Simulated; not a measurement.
# Ca3InSn, a composed functional: a self-consistent calculation at fixed positions

Program: an electronic-structure code (development build), plane waves with its own PAW datasets. The cell is a known structure type with other elements put in, at an estimated volume. It was generated, and needn't be a real material.

## Input

Lengths are in Å, energies in eV and positions fractional. Keys for the starting density, mixing and convergence are left out.

```yaml
crystal:
  lattice:
    - [5.16368, 0.0, 0.0]
    - [0.0, 5.16368, 0.0]
    - [0.0, 0.0, 5.16368]
  atoms:
    - { symbol: Ca, position: [0.5, 0.5, 0.0] }
    - { symbol: Ca, position: [0.0, 0.5, 0.5] }
    - { symbol: Ca, position: [0.5, 0.0, 0.5] }
    - { symbol: In, position: [0.5, 0.5, 0.5] }
    - { symbol: Sn, position: [0.0, 0.0, 0.0] }
kpoints:
  mp_grid: { grid: [2, 2, 2], shift: [0, 0, 0] }
magnetization:
  spin_polarized: false
scf:
  occupations: { method: fermi_dirac }
hamiltonian:
  pseudopotentials: { kind: paw }
  xc:
    exchange: pbe
    correlation: pbe
    exx: [{ coeff: 0.24, omega: 0.979 }, { coeff: 0.08 }]
basis:
  ecutwfc: 420
```

## Result

The hybrid ran on the mesh above. Its free energy and density were then corrected to a 4×4×4 mesh, by adding the change that a PBE run showed between the two meshes.

- Free energy: -17078.5027 eV per cell, -3415.7005 eV per atom (its zero depends on the PAW datasets)
- Valence electrons: 57
- k-points at the start of the run: 4
- Spin: not polarised

Electrons near each atom are the smooth valence density's integral over a sphere (radii in Å: Ca 1.40, In 1.40, Sn 1.40). The spheres may overlap, only waves up to 11 Å⁻¹ are summed, and the values aren't ionic charges.

| Atom | Electrons |
|---|---|
| Ca 1 | 8.65 |
| Ca 2 | 8.65 |
| Ca 3 | 8.65 |
| In 4 | 12.10 |
| Sn 5 | 12.13 |

Long-wave Fourier components of the smooth valence density, as its integral over the cell times exp(-iG·r), in electrons:

| h k l | d, Å | Re | Im |
|---|---|---|---|
| 0 0 1 | 5.164 | -7.07 | 0.00 |
| 0 1 0 | 5.164 | -7.07 | 0.00 |
| 1 0 0 | 5.164 | -7.07 | 0.00 |
| 0 1 1 | 3.651 | 11.9 | 0.00 |
| 0 1 -1 | 3.651 | 11.9 | 0.00 |
| 1 0 1 | 3.651 | 11.9 | 0.00 |
| 1 0 -1 | 3.651 | 11.9 | 0.00 |
| 1 1 0 | 3.651 | 11.9 | 0.00 |
| 1 -1 0 | 3.651 | 11.9 | 0.00 |
| 1 1 1 | 2.981 | 17.3 | 0.00 |
| 1 1 -1 | 2.981 | 17.3 | 0.00 |
| 1 -1 1 | 2.981 | 17.3 | 0.00 |
| 1 -1 -1 | 2.981 | 17.3 | 0.00 |
| 0 0 2 | 2.582 | 28.0 | 0.00 |

This state isn't known to be the ground state.
